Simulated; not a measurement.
# Yb8Pt12Sn8, a composed functional: a self-consistent calculation at fixed positions

Program: an electronic-structure code (development build), plane waves with its own PAW datasets. The cell is a slab in vacuum. It was generated, and needn't be a real material.

## Input

Lengths are in Å, energies in eV and positions fractional. Keys for the starting density, mixing and convergence are left out.

```yaml
crystal:
  lattice:
    - [15.421952, 0.0, 0.0]
    - [0.671307, -4.441055, 0.0]
    - [0.0, 0.0, 24.22215404]
  atoms:
    - { symbol: Yb, position: [0.249517, 0.132836, 0.44759781] }
    - { symbol: Yb, position: [0.211139, 0.681562, 0.62067692] }
    - { symbol: Yb, position: [0.703776, 0.951246, 0.48521431] }
    - { symbol: Yb, position: [0.665667, 0.483911, 0.64769548] }
    - { symbol: Yb, position: [0.463221, 0.064961, 0.46329972] }
    - { symbol: Yb, position: [0.440136, 0.592975, 0.63939818] }
    - { symbol: Yb, position: [0.987014, 0.804454, 0.3914887] }
    - { symbol: Yb, position: [0.943927, 0.315965, 0.55528872] }
    - { symbol: Pt, position: [0.180607, 0.702201, 0.41105893] }
    - { symbol: Pt, position: [0.160876, 0.184141, 0.55776] }
    - { symbol: Pt, position: [0.80096, 0.856722, 0.37604316] }
    - { symbol: Pt, position: [0.774247, 0.39272, 0.54423518] }
    - { symbol: Pt, position: [0.596229, 0.513487, 0.41352937] }
    - { symbol: Pt, position: [0.573059, 0.029184, 0.58537284] }
    - { symbol: Pt, position: [0.385844, 0.111039, 0.35157743] }
    - { symbol: Pt, position: [0.347864, 0.698143, 0.52012417] }
    - { symbol: Pt, position: [0.054652, 0.333231, 0.43973845] }
    - { symbol: Pt, position: [0.00957, 0.812325, 0.61135328] }
    - { symbol: Pt, position: [0.863964, 0.35443, 0.64908158] }
    - { symbol: Pt, position: [0.909728, 0.87376, 0.48893974] }
    - { symbol: Sn, position: [0.3502, 0.676788, 0.41455319] }
    - { symbol: Sn, position: [0.32965, 0.143311, 0.57581804] }
    - { symbol: Sn, position: [0.61646, 0.962823, 0.35490106] }
    - { symbol: Sn, position: [0.574912, 0.494618, 0.53835873] }
    - { symbol: Sn, position: [0.860202, 0.362726, 0.43151848] }
    - { symbol: Sn, position: [0.821166, 0.921642, 0.59892541] }
    - { symbol: Sn, position: [0.132583, 0.211055, 0.35091842] }
    - { symbol: Sn, position: [0.089741, 0.704989, 0.50487533] }
kpoints:
  mp_grid: { grid: [2, 4, 1], shift: [0.0, 0.0, 0.0] }
magnetization:
  spin_polarized: false
scf:
  occupations: { method: fermi_dirac }
  lower_state_search: "off"
hamiltonian:
  pseudopotentials: { kind: paw }
  xc: { exchange: { rpw86: 0.73, b88: 0.27 }, correlation: pbesol }
efield:
  axis: 3
  dipole_correction: true
basis:
  ecutwfc: 420
```

## Result

- Free energy: -310833.3744 eV per cell, -11101.1919 eV per atom (its zero depends on the PAW datasets)
- Energy extrapolated to zero smearing: -310832.7969 eV per cell
- Valence electrons: 520
- k-points at the start of the run: 6
- Spin: not polarised

Electrons near each atom are the smooth valence density's integral over a sphere (radii in Å: Yb 1.40, Pt 1.40, Sn 1.40). The spheres may overlap, only waves up to 11 Å⁻¹ are summed, and the values aren't ionic charges.

| Atom | Electrons |
|---|---|
| Yb 1 | 22.54 |
| Yb 2 | 22.12 |
| Yb 3 | 22.09 |
| Yb 4 | 22.06 |
| Yb 5 | 22.09 |
| Yb 6 | 22.01 |
| Yb 7 | 22.40 |
| Yb 8 | 22.49 |
| Pt 9 | 17.31 |
| Pt 10 | 17.09 |
| Pt 11 | 16.90 |
| Pt 12 | 17.23 |
| Pt 13 | 16.92 |
| Pt 14 | 17.12 |
| Pt 15 | 16.82 |
| Pt 16 | 17.21 |
| Pt 17 | 17.38 |
| Pt 18 | 16.90 |
| Pt 19 | 17.04 |
| Pt 20 | 17.21 |
| Sn 21 | 12.66 |
| Sn 22 | 12.62 |
| Sn 23 | 12.21 |
| Sn 24 | 12.57 |
| Sn 25 | 12.39 |
| Sn 26 | 12.55 |
| Sn 27 | 12.40 |
| Sn 28 | 12.56 |

Long-wave Fourier components of the smooth valence density, as its integral over the cell times exp(-iG·r), in electrons:

| h k l | d, Å | Re | Im |
|---|---|---|---|
| 0 0 1 | 24.222 | -428 | 9.67 |
| 1 0 0 | 15.249 | 18.3 | 1.11 |
| 1 0 1 | 12.905 | -41.2 | -4.22 |
| 1 0 -1 | 12.905 | 1.34 | 7.95 |
| 0 0 2 | 12.111 | 212 | -9.33 |
| 1 0 2 | 9.484 | 47.5 | 1.33 |
| 1 0 -2 | 9.484 | -6.28 | -14.8 |
| 0 0 3 | 8.074 | 0.14 | -2.91 |
| 2 0 0 | 7.624 | -4.60 | 8.84 |
| 2 0 1 | 7.273 | -4.19 | -12.9 |
| 2 0 -1 | 7.273 | 11.3 | -3.29 |
| 1 0 3 | 7.136 | -29.6 | 1.80 |
| 1 0 -3 | 7.136 | 4.26 | 9.30 |
| 2 0 2 | 6.452 | 7.50 | 12.9 |

This state isn't known to be the ground state.
